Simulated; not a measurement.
# Rh4C8Ce4, a composed functional: a self-consistent calculation at fixed positions

Program: an electronic-structure code (development build), plane waves with its own PAW datasets. The cell is strained, with displaced atoms. It was generated, and needn't be a real material.

## Input

Lengths are in Å, energies in eV and positions fractional. Keys for the starting density, mixing and convergence are left out.

```yaml
crystal:
  lattice:
    - [3.902998, 0.020607, -0.014668]
    - [0.020607, 3.964378, -0.025412]
    - [-0.057035, -0.098814, 14.884119]
  atoms:
    - { symbol: Rh, position: [0.142811, 0.140399, 0.596343] }
    - { symbol: Rh, position: [0.846679, 0.145703, 0.346076] }
    - { symbol: Rh, position: [0.868068, 0.852693, 0.094084] }
    - { symbol: Rh, position: [0.141546, 0.862094, 0.844927] }
    - { symbol: C, position: [0.153341, 0.169661, 0.461147] }
    - { symbol: C, position: [0.836255, 0.136231, 0.209846] }
    - { symbol: C, position: [0.848316, 0.841968, 0.958458] }
    - { symbol: C, position: [0.150064, 0.846349, 0.711754] }
    - { symbol: C, position: [0.148998, 0.646973, 0.637651] }
    - { symbol: C, position: [0.351032, 0.145946, 0.386053] }
    - { symbol: C, position: [0.845821, 0.344259, 0.14012] }
    - { symbol: C, position: [0.648867, 0.852697, 0.886582] }
    - { symbol: Ce, position: [0.346752, 0.356159, 0.001965] }
    - { symbol: Ce, position: [0.637564, 0.346326, 0.751958] }
    - { symbol: Ce, position: [0.649638, 0.653837, 0.500673] }
    - { symbol: Ce, position: [0.355973, 0.649669, 0.249028] }
kpoints:
  mp_grid: { grid: [5, 5, 2], shift: [0.0, 0.0, 0.5] }
magnetization:
  spin_polarized: false
scf:
  occupations: { method: fermi_dirac, width: 0.135 }
  lower_state_search: "off"
hamiltonian:
  pseudopotentials: { kind: paw }
  xc: { exchange: { slater: 0.37, pbe: 0.63 }, correlation: pbe }
basis:
  ecutwfc: 420
```

## Result

- Free energy: -53268.4406 eV per cell, -3329.2775 eV per atom (its zero depends on the PAW datasets)
- Energy extrapolated to zero smearing: -53267.7414 eV per cell
- Valence electrons: 148
- k-points at the start of the run: 25
- Spin: not polarised

Electrons near each atom are the smooth valence density's integral over a sphere (radii in Å: Rh 1.40, C 1.06, Ce 1.40). The spheres may overlap, only waves up to 11 Å⁻¹ are summed, and the values aren't ionic charges.

| Atom | Electrons |
|---|---|
| Rh 1 | 16.80 |
| Rh 2 | 16.85 |
| Rh 3 | 16.81 |
| Rh 4 | 16.91 |
| C 5 | 4.25 |
| C 6 | 4.33 |
| C 7 | 4.36 |
| C 8 | 4.31 |
| C 9 | 4.26 |
| C 10 | 4.26 |
| C 11 | 4.27 |
| C 12 | 4.35 |
| Ce 13 | 9.33 |
| Ce 14 | 9.33 |
| Ce 15 | 9.32 |
| Ce 16 | 9.33 |

Long-wave Fourier components of the smooth valence density, as its integral over the cell times exp(-iG·r), in electrons:

| h k l | d, Å | Re | Im |
|---|---|---|---|
| 0 0 1 | 14.883 | 0.23 | 0.20 |
| 0 0 2 | 7.441 | -0.17 | -0.05 |
| 0 0 3 | 4.961 | -0.19 | -0.44 |
| 0 1 0 | 3.964 | 23.2 | 0.12 |
| 1 0 0 | 3.903 | 22.4 | -0.09 |
| 0 1 -1 | 3.843 | 6.61 | 20.7 |
| 0 1 1 | 3.818 | -6.86 | 22.0 |
| 1 0 -1 | 3.782 | -20.6 | 5.64 |
| 1 0 1 | 3.768 | 22.4 | 6.63 |
| 0 0 4 | 3.721 | -16.3 | -21.7 |
| 0 1 -2 | 3.518 | -0.31 | -5.99 |
| 0 1 2 | 3.480 | 0.93 | 6.88 |
| 1 0 -2 | 3.467 | 1.50 | 6.99 |
| 1 0 2 | 3.446 | -1.07 | -7.24 |

This state isn't known to be the ground state.
